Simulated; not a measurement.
# Os2H4, r2SCAN: a self-consistent calculation at fixed positions

Program: an electronic-structure code (development build), plane waves with its own PAW datasets. The cell is a known structure type with other elements put in, at an estimated volume. It was generated, and needn't be a real material.

## Input

Lengths are in Å, energies in eV and positions fractional. Keys for the starting density, mixing and convergence are left out.

```yaml
crystal:
  lattice:
    - [4.69467911, 0.0, 0.0]
    - [0.0, 2.87854852, 0.0]
    - [0.0, 0.0, 4.1053388]
  atoms:
    - { symbol: Os, position: [0.25, 0.25, 0.1535] }
    - { symbol: Os, position: [0.75, 0.75, 0.8465] }
    - { symbol: H, position: [0.058, 0.25, 0.632] }
    - { symbol: H, position: [0.442, 0.25, 0.632] }
    - { symbol: H, position: [0.558, 0.75, 0.368] }
    - { symbol: H, position: [0.942, 0.75, 0.368] }
kpoints:
  mp_grid: { grid: [4, 6, 5], shift: [0.5, 0.5, 0.5] }
magnetization:
  spin_polarized: false
scf:
  occupations: { method: fermi_dirac }
  lower_state_search: "off"
hamiltonian:
  pseudopotentials: { kind: paw }
  xc: r2scan
basis:
  ecutwfc: 500
```

## Result

- Free energy: -22852.2895 eV per cell, -3808.7149 eV per atom (its zero depends on the PAW datasets)
- Energy extrapolated to zero smearing: -22852.2326 eV per cell
- Valence electrons: 36
- k-points at the start of the run: 18
- Spin: not polarised

Electrons near each atom are the smooth valence density's integral over a sphere (radii in Å: Os 1.40, H 0.66). The spheres may overlap, only waves up to 11 Å⁻¹ are summed, and the values aren't ionic charges.

| Atom | Electrons |
|---|---|
| Os 1 | 14.47 |
| Os 2 | 14.47 |
| H 3 | 0.54 |
| H 4 | 0.54 |
| H 5 | 0.54 |
| H 6 | 0.54 |

Long-wave Fourier components of the smooth valence density, as its integral over the cell times exp(-iG·r), in electrons:

| h k l | d, Å | Re | Im |
|---|---|---|---|
| 0 0 1 | 4.105 | 11.2 | 0.00 |
| 1 0 1 | 3.090 | -14.6 | 0.00 |
| 1 0 -1 | 3.090 | 14.6 | 0.00 |
| 1 1 0 | 2.454 | -14.8 | 0.00 |
| 1 -1 0 | 2.454 | 14.8 | 0.00 |
| 0 1 1 | 2.357 | -9.61 | 0.00 |
| 0 1 -1 | 2.357 | 9.61 | 0.00 |
| 2 0 0 | 2.347 | -12.0 | 0.00 |
| 1 1 1 | 2.106 | -5.99 | 0.00 |
| 1 1 -1 | 2.106 | -5.99 | 0.00 |
| 1 -1 1 | 2.106 | 5.99 | 0.00 |
| 1 -1 -1 | 2.106 | 5.99 | 0.00 |
| 0 0 2 | 2.053 | -3.76 | 0.00 |
| 2 0 1 | 2.038 | -6.71 | 0.00 |

This state isn't known to be the ground state.
